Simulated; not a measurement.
# O4Al2Cu2, PBE +U with spin-orbit coupling: a self-consistent calculation at fixed positions

Program: an electronic-structure code (development build), plane waves with its own PAW datasets. The cell is a known structure type with other elements put in, at an estimated volume. It was generated, and needn't be a real material.

## Input

Lengths are in Å, energies in eV and positions fractional. Keys for the starting density, mixing and convergence are left out.

```yaml
crystal:
  lattice:
    - [5.872986, 0.0, 0.0]
    - [-1.468247, 2.543078, 0.0]
    - [0.0, -1.695382, 4.869224]
  atoms:
    - { symbol: O, position: [0.1208, 0.4832, 0.7248] }
    - { symbol: O, position: [0.6208, 0.4832, 0.7248] }
    - { symbol: O, position: [0.3792, 0.5168, 0.2752] }
    - { symbol: O, position: [0.8792, 0.5168, 0.2752] }
    - { symbol: Al, position: [0.0, 0.0, 0.0] }
    - { symbol: Al, position: [0.5, 0.0, 0.0] }
    - { symbol: Cu, position: [0.25, 0.0, 0.5], spin: 1, spin_axis: [0.0, -0.32882, 0.94439] }
    - { symbol: Cu, position: [0.75, 0.0, 0.5], spin: 1, spin_axis: [0.0, -0.32882, 0.94439] }
kpoints:
  mp_grid: { grid: [4, 7, 4], shift: [0.0, 0.0, 0.0] }
magnetization:
  noncollinear: true
  spin_orbit: true
scf:
  occupations: { method: fermi_dirac }
hamiltonian:
  pseudopotentials: { kind: paw_fr }
  xc: pbe
  hubbard:
    projectors: all-electron-ortho-atomic
    sites: [{ species: Cu, l: d, u_eff: 2.19 }]
basis:
  ecutwfc: 420
```

## Result

- Free energy: -16593.6816 eV per cell, -2074.2102 eV per atom (its zero depends on the PAW datasets)
- Energy extrapolated to zero smearing: -16593.6553 eV per cell
- Valence electrons: 68
- k-points at the start of the run: 58
- Spin: spinor wavefunctions, with every site's spin moment under 0.01 μB

Electrons near each atom are the smooth valence density's integral over a sphere (radii in Å: O 0.95, Al 1.40, Cu 1.40). The spheres may overlap, only waves up to 11 Å⁻¹ are summed, and the values aren't ionic charges.

| Atom | Electrons |
|---|---|
| O 1 | 5.72 |
| O 2 | 5.72 |
| O 3 | 5.72 |
| O 4 | 5.72 |
| Al 5 | 2.34 |
| Al 6 | 2.34 |
| Cu 7 | 19.41 |
| Cu 8 | 19.41 |

Eigenvalues of the Hubbard occupation matrices (spin and orbital together):

- Cu 7 3d: 0.95 0.95 0.95 0.95 0.99 0.99 0.99 0.99 0.99 0.99
- Cu 8 3d: 0.95 0.95 0.95 0.95 0.99 0.99 0.99 0.99 0.99 0.99

Long-wave Fourier components of the smooth valence density, as its integral over the cell times exp(-iG·r), in electrons:

| h k l | d, Å | Re | Im |
|---|---|---|---|
| 0 0 1 | 4.869 | -34.4 | 0.00 |
| 2 -1 0 | 2.505 | -25.8 | 0.00 |
| 0 1 -1 | 2.505 | -25.8 | 0.00 |
| 2 0 0 | 2.505 | -25.8 | 0.00 |
| 0 0 2 | 2.435 | 12.0 | 0.00 |
| 0 1 0 | 2.402 | 11.4 | 0.00 |
| 2 -1 1 | 2.402 | 11.4 | 0.00 |
| 2 0 -1 | 2.402 | 11.4 | 0.00 |
| 2 -1 -1 | 2.087 | 36.1 | 0.00 |
| 2 0 1 | 2.087 | 36.1 | 0.00 |
| 0 1 -2 | 2.087 | 36.1 | 0.00 |
| 0 1 1 | 1.918 | -19.7 | 0.00 |
| 2 -1 2 | 1.918 | -19.7 | 0.00 |
| 2 0 -2 | 1.918 | -19.7 | 0.00 |

This state isn't known to be the ground state.
